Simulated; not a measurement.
# Au4Br4Pt4S4, r2SCAN: a self-consistent calculation at fixed positions

Program: an electronic-structure code (development build), plane waves with its own PAW datasets. The cell is a known structure type with other elements put in, then strained and with its atoms displaced. It was generated, and needn't be a real material.

## Input

Lengths are in Å, energies in eV and positions fractional. Keys for the starting density, mixing and convergence are left out.

```yaml
crystal:
  lattice:
    - [9.463091, -0.004608, 0.004476]
    - [-0.002226, 4.563795, 0.002909]
    - [0.004373, 0.005883, 9.23699]
  atoms:
    - { symbol: Au, position: [0.255995, 0.480083, 0.766527] }
    - { symbol: Au, position: [0.753459, 0.482575, 0.226117] }
    - { symbol: Br, position: [0.227982, 0.028414, 2.3e-05] }
    - { symbol: Br, position: [0.774855, 0.052324, 0.020066] }
    - { symbol: Br, position: [0.254282, 0.997075, 0.496123] }
    - { symbol: Br, position: [0.736396, 0.026891, 0.520757] }
    - { symbol: Pt, position: [0.056934, 0.939032, 0.210176] }
    - { symbol: Pt, position: [0.403688, 0.958835, 0.203284] }
    - { symbol: Pt, position: [0.557192, 0.013465, 0.815356] }
    - { symbol: Pt, position: [0.934673, 0.008586, 0.802669] }
    - { symbol: S, position: [0.990584, 0.494807, 0.7327] }
    - { symbol: S, position: [0.499377, 0.54322, 0.739312] }
    - { symbol: S, position: [0.517756, 0.461192, 0.234974] }
    - { symbol: S, position: [0.989882, 0.468069, 0.270784] }
    - { symbol: Au, position: [0.986264, 0.516037, 0.5155] }
    - { symbol: Au, position: [0.482882, 0.507091, 0.51487] }
kpoints:
  mp_grid: { grid: [2, 4, 2], shift: [0.5, 0.5, 0.5] }
magnetization:
  spin_polarized: false
scf:
  occupations: { method: gaussian, width: 0.1413 }
  lower_state_search: "off"
hamiltonian:
  pseudopotentials: { kind: paw }
  xc: r2scan
total_charge: 1
basis:
  ecutwfc: 500
```

## Result

- Free energy: -117597.8111 eV per cell, -7349.8632 eV per atom (its zero depends on the PAW datasets)
- Energy extrapolated to zero smearing: -117597.7132 eV per cell
- Valence electrons: 199
- k-points at the start of the run: 8
- Spin: not polarised

Electrons near each atom are the smooth valence density's integral over a sphere (radii in Å: Au 1.40, Br 1.40, Pt 1.40, S 1.32). The spheres may overlap, only waves up to 11 Å⁻¹ are summed, and the values aren't ionic charges.

| Atom | Electrons |
|---|---|
| Au 1 | 17.73 |
| Au 2 | 17.95 |
| Br 3 | 6.01 |
| Br 4 | 6.00 |
| Br 5 | 5.90 |
| Br 6 | 5.89 |
| Pt 7 | 16.76 |
| Pt 8 | 16.64 |
| Pt 9 | 16.67 |
| Pt 10 | 16.74 |
| S 11 | 5.89 |
| S 12 | 5.78 |
| S 13 | 5.36 |
| S 14 | 5.64 |
| Au 15 | 18.20 |
| Au 16 | 17.90 |

Long-wave Fourier components of the smooth valence density, as its integral over the cell times exp(-iG·r), in electrons:

| h k l | d, Å | Re | Im |
|---|---|---|---|
| 1 0 0 | 9.463 | 2.52 | -1.99 |
| 0 0 1 | 9.237 | -11.0 | 2.36 |
| 1 0 1 | 6.613 | 8.40 | -1.52 |
| 1 0 -1 | 6.607 | -9.07 | 4.32 |
| 2 0 0 | 4.731 | 33.8 | 12.5 |
| 0 0 2 | 4.619 | -42.3 | -6.07 |
| 0 1 0 | 4.564 | -2.73 | 1.79 |
| 2 0 1 | 4.213 | -20.6 | 2.71 |
| 2 0 -1 | 4.210 | -22.0 | -10.2 |
| 1 0 2 | 4.152 | -5.57 | 1.42 |
| 1 0 -2 | 4.149 | 1.74 | 2.52 |
| 1 -1 0 | 4.112 | -4.24 | -4.36 |
| 1 1 0 | 4.109 | 7.21 | -0.60 |
| 0 1 1 | 4.094 | 49.2 | -4.85 |

This state isn't known to be the ground state.
